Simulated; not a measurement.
# O2Cs2Fe2, r2SCAN with spin-orbit coupling: a self-consistent calculation at fixed positions

Program: an electronic-structure code (development build), plane waves with its own PAW datasets. The cell is a known structure type with other elements put in, then strained and with its atoms displaced. It was generated, and needn't be a real material.

## Input

Lengths are in Å, energies in eV and positions fractional. Keys for the starting density, mixing and convergence are left out.

```yaml
crystal:
  lattice:
    - [-5.019741, -0.01719, 0.047597]
    - [-0.055206, -0.017483, 5.747069]
    - [-0.010301, 4.923109, 2.858363]
  atoms:
    - { symbol: O, position: [0.758154, 0.135271, 0.733194] }
    - { symbol: O, position: [0.253905, 0.877446, 0.257612] }
    - { symbol: Cs, position: [0.747711, 0.671945, 0.6504] }
    - { symbol: Cs, position: [0.248481, 0.325399, 0.339315] }
    - { symbol: Fe, position: [0.011286, 0.009709, 0.003102] }
    - { symbol: Fe, position: [0.5041, 0.006526, 0.007875] }
kpoints:
  mp_grid: { grid: [4, 4, 4], shift: [0.5, 0.5, 0.0] }
magnetization:
  noncollinear: true
  spin_orbit: true
scf:
  occupations: { method: methfessel_paxton, width: 0.0141 }
hamiltonian:
  pseudopotentials: { kind: paw_fr }
  xc: r2scan
basis:
  ecutwfc: 500
```

## Result

- Free energy: -21449.8022 eV per cell, -3574.9670 eV per atom (its zero depends on the PAW datasets)
- Energy extrapolated to zero smearing: -21449.8022 eV per cell
- Valence electrons: 62
- k-points at the start of the run: 32
- Spin: spinor wavefunctions, with every site's spin moment under 0.01 μB

Electrons near each atom are the smooth valence density's integral over a sphere (radii in Å: O 0.95, Cs 1.40, Fe 1.40). The spheres may overlap, only waves up to 11 Å⁻¹ are summed, and the values aren't ionic charges.

| Atom | Electrons |
|---|---|
| O 1 | 5.67 |
| O 2 | 5.77 |
| Cs 3 | 6.72 |
| Cs 4 | 6.72 |
| Fe 5 | 16.45 |
| Fe 6 | 16.31 |

Long-wave Fourier components of the smooth valence density, as its integral over the cell times exp(-iG·r), in electrons:

| h k l | d, Å | Re | Im |
|---|---|---|---|
| 1 0 0 | 5.019 | 0.09 | -0.62 |
| 0 1 0 | 4.978 | 30.1 | -1.81 |
| 0 1 1 | 4.952 | 29.7 | -2.67 |
| 0 0 1 | 4.932 | 20.5 | -1.17 |
| 1 1 0 | 3.570 | -0.11 | -1.49 |
| 1 1 1 | 3.548 | -0.12 | 0.26 |
| 1 0 -1 | 3.530 | 16.2 | -1.73 |
| 1 0 1 | 3.506 | -16.1 | -0.43 |
| 1 -1 -1 | 3.502 | 0.36 | -0.70 |
| 1 -1 0 | 3.500 | 0.06 | -0.28 |
| 0 2 1 | 2.873 | 36.0 | -3.20 |
| 0 1 -1 | 2.861 | 20.7 | -0.04 |
| 0 1 2 | 2.846 | 20.3 | -2.40 |
| 1 2 1 | 2.514 | -0.18 | -0.55 |

A later search on this cell and these settings reached a state 579 meV per atom lower, so the state above isn't the ground state.
